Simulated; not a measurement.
# ISb, PBE with spin-orbit coupling: a self-consistent calculation at fixed positions

Program: an electronic-structure code (development build), plane waves with its own PAW datasets. The cell is a known structure type with other elements put in, then strained and with its atoms displaced. It was generated, and needn't be a real material.

## Input

Lengths are in Å, energies in eV and positions fractional. Keys for the starting density, mixing and convergence are left out.

```yaml
crystal:
  lattice:
    - [-0.046603, 3.331956, 3.404803]
    - [3.421472, -0.031696, 3.389896]
    - [3.461744, 3.357321, -0.071968]
  atoms:
    - { symbol: I, position: [0.02293, 0.990433, 0.012254] }
    - { symbol: Sb, position: [0.494699, 0.534755, 0.463929] }
kpoints:
  mp_grid: { grid: [5, 5, 5], shift: [0.0, 0.5, 0.5] }
magnetization:
  noncollinear: true
  spin_orbit: true
scf:
  occupations: { method: fermi_dirac }
hamiltonian:
  pseudopotentials: { kind: paw_fr }
  xc: pbe
basis:
  ecutwfc: 420
```

## Result

- Free energy: -14001.9871 eV per cell, -7000.9936 eV per atom (its zero depends on the PAW datasets)
- Energy extrapolated to zero smearing: -14001.9510 eV per cell
- Valence electrons: 32
- k-points at the start of the run: 63
- Spin: spinor wavefunctions, with every site's spin moment under 0.01 μB

Electrons near each atom are the smooth valence density's integral over a sphere (radii in Å: I 1.40, Sb 1.40). The spheres may overlap, only waves up to 11 Å⁻¹ are summed, and the values aren't ionic charges.

| Atom | Electrons |
|---|---|
| I 1 | 14.94 |
| Sb 2 | 12.84 |

Long-wave Fourier components of the smooth valence density, as its integral over the cell times exp(-iG·r), in electrons:

| h k l | d, Å | Re | Im |
|---|---|---|---|
| 0 0 1 | 4.000 | 1.83 | -3.34 |
| 1 0 0 | 3.960 | 1.46 | -2.11 |
| 0 1 0 | 3.939 | 1.81 | 3.03 |
| 1 1 1 | 3.890 | 1.42 | -2.38 |
| 0 1 1 | 3.464 | 21.0 | -0.11 |
| 1 1 0 | 3.432 | 20.7 | -2.73 |
| 1 0 1 | 3.360 | 20.1 | 0.04 |
| 1 0 -1 | 2.469 | 15.5 | -1.98 |
| 0 1 -1 | 2.421 | 14.6 | -2.00 |
| 1 -1 0 | 2.414 | 15.0 | 0.15 |
| 1 1 2 | 2.409 | 14.8 | 0.00 |
| 1 2 1 | 2.408 | 15.1 | -2.08 |
| 2 1 1 | 2.381 | 14.7 | -1.87 |
| 0 1 2 | 2.098 | 0.81 | -2.12 |

This state isn't known to be the ground state.
